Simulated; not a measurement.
# Ni2Cr4O8, a composed functional +U: a self-consistent calculation at fixed positions

Program: an electronic-structure code (development build), plane waves with its own PAW datasets. The cell matches entry 2009227 of the Crystallography Open Database, at 1.038 times its volume per atom.

## Input

Lengths are in Å, energies in eV and positions fractional. Keys for the starting density, mixing and convergence are left out.

```yaml
crystal:
  lattice:
    - [-2.94093761, 2.94093761, 4.29260877]
    - [2.94093761, -2.94093761, 4.29260877]
    - [2.94093761, 2.94093761, -4.29260877]
  atoms:
    - { symbol: Ni, position: [0.625, 0.375, 0.25] }
    - { symbol: Ni, position: [0.375, 0.625, 0.75] }
    - { symbol: Cr, position: [0.0, 0.0, 0.0] }
    - { symbol: Cr, position: [0.0, 0.5, 0.0] }
    - { symbol: Cr, position: [0.5, 0.0, 0.5] }
    - { symbol: Cr, position: [0.0, 0.0, 0.5] }
    - { symbol: O, position: [0.2158, 0.2337, 0.9821] }
    - { symbol: O, position: [0.2337, 0.7516, 0.0179] }
    - { symbol: O, position: [0.7516, 0.2337, 0.5179] }
    - { symbol: O, position: [0.2337, 0.2158, 0.4821] }
    - { symbol: O, position: [0.7842, 0.7663, 0.0179] }
    - { symbol: O, position: [0.7663, 0.7842, 0.5179] }
    - { symbol: O, position: [0.2484, 0.7663, 0.4821] }
    - { symbol: O, position: [0.7663, 0.2484, 0.9821] }
kpoints:
  mp_grid: { grid: [4, 4, 4], shift: [0.0, 0.0, 0.0] }
magnetization:
  spin_polarized: false
scf:
  occupations: { method: fermi_dirac }
  lower_state_search: "off"
hamiltonian:
  pseudopotentials: { kind: paw }
  xc: { exchange: r2scan, correlation: pbe }
  hubbard:
    projectors: atomic
    sites:
      - { species: Cr, l: d, u_eff: 4.61 }
      - { species: Ni, l: d, u_eff: 2.51 }
basis:
  ecutwfc: 500
```

## Result

- Free energy: -29744.1583 eV per cell, -2124.5827 eV per atom (its zero depends on the PAW datasets)
- Energy extrapolated to zero smearing: -29743.9565 eV per cell
- Valence electrons: 140
- k-points at the start of the run: 13
- Spin: not polarised

Electrons near each atom are the smooth valence density's integral over a sphere (radii in Å: Ni 1.38, Cr 1.40, O 0.95). The spheres may overlap, only waves up to 11 Å⁻¹ are summed, and the values aren't ionic charges.

| Atom | Electrons |
|---|---|
| Ni 1 | 17.66 |
| Ni 2 | 17.66 |
| Cr 3 | 13.89 |
| Cr 4 | 13.89 |
| Cr 5 | 13.89 |
| Cr 6 | 13.89 |
| O 7 | 5.75 |
| O 8 | 5.75 |
| O 9 | 5.75 |
| O 10 | 5.75 |
| O 11 | 5.75 |
| O 12 | 5.75 |
| O 13 | 5.75 |
| O 14 | 5.75 |

Eigenvalues of the Hubbard occupation matrices (for one spin):

- Ni 1 3d: 0.73 0.73 0.91 0.99 0.99
- Ni 2 3d: 0.73 0.73 0.91 0.99 0.99
- Cr 3 3d: 0.17 0.37 0.43 0.74 0.95
- Cr 4 3d: 0.17 0.37 0.43 0.74 0.95
- Cr 5 3d: 0.17 0.37 0.43 0.74 0.95
- Cr 6 3d: 0.17 0.37 0.43 0.74 0.95

Long-wave Fourier components of the smooth valence density, as its integral over the cell times exp(-iG·r), in electrons:

| h k l | d, Å | Re | Im |
|---|---|---|---|
| 0 1 0 | 4.852 | 5.39 | 0.00 |
| 0 1 -1 | 4.852 | -5.39 | 0.00 |
| 1 0 0 | 4.852 | 5.39 | 0.00 |
| 1 0 -1 | 4.852 | 5.39 | 0.00 |
| 0 2 -1 | 2.987 | -27.8 | 0.00 |
| 1 1 0 | 2.987 | 27.8 | 0.00 |
| 1 1 -2 | 2.987 | -27.8 | 0.00 |
| 2 0 -1 | 2.987 | 27.8 | 0.00 |
| 1 -1 1 | 2.941 | -27.7 | 0.00 |
| 1 -1 -1 | 2.941 | 27.7 | 0.00 |
| 1 2 -2 | 2.573 | 31.3 | 0.00 |
| 1 2 -1 | 2.573 | 31.3 | 0.00 |
| 2 1 -2 | 2.573 | 31.3 | 0.00 |
| 2 1 -1 | 2.573 | -31.3 | 0.00 |

This state isn't known to be the ground state.
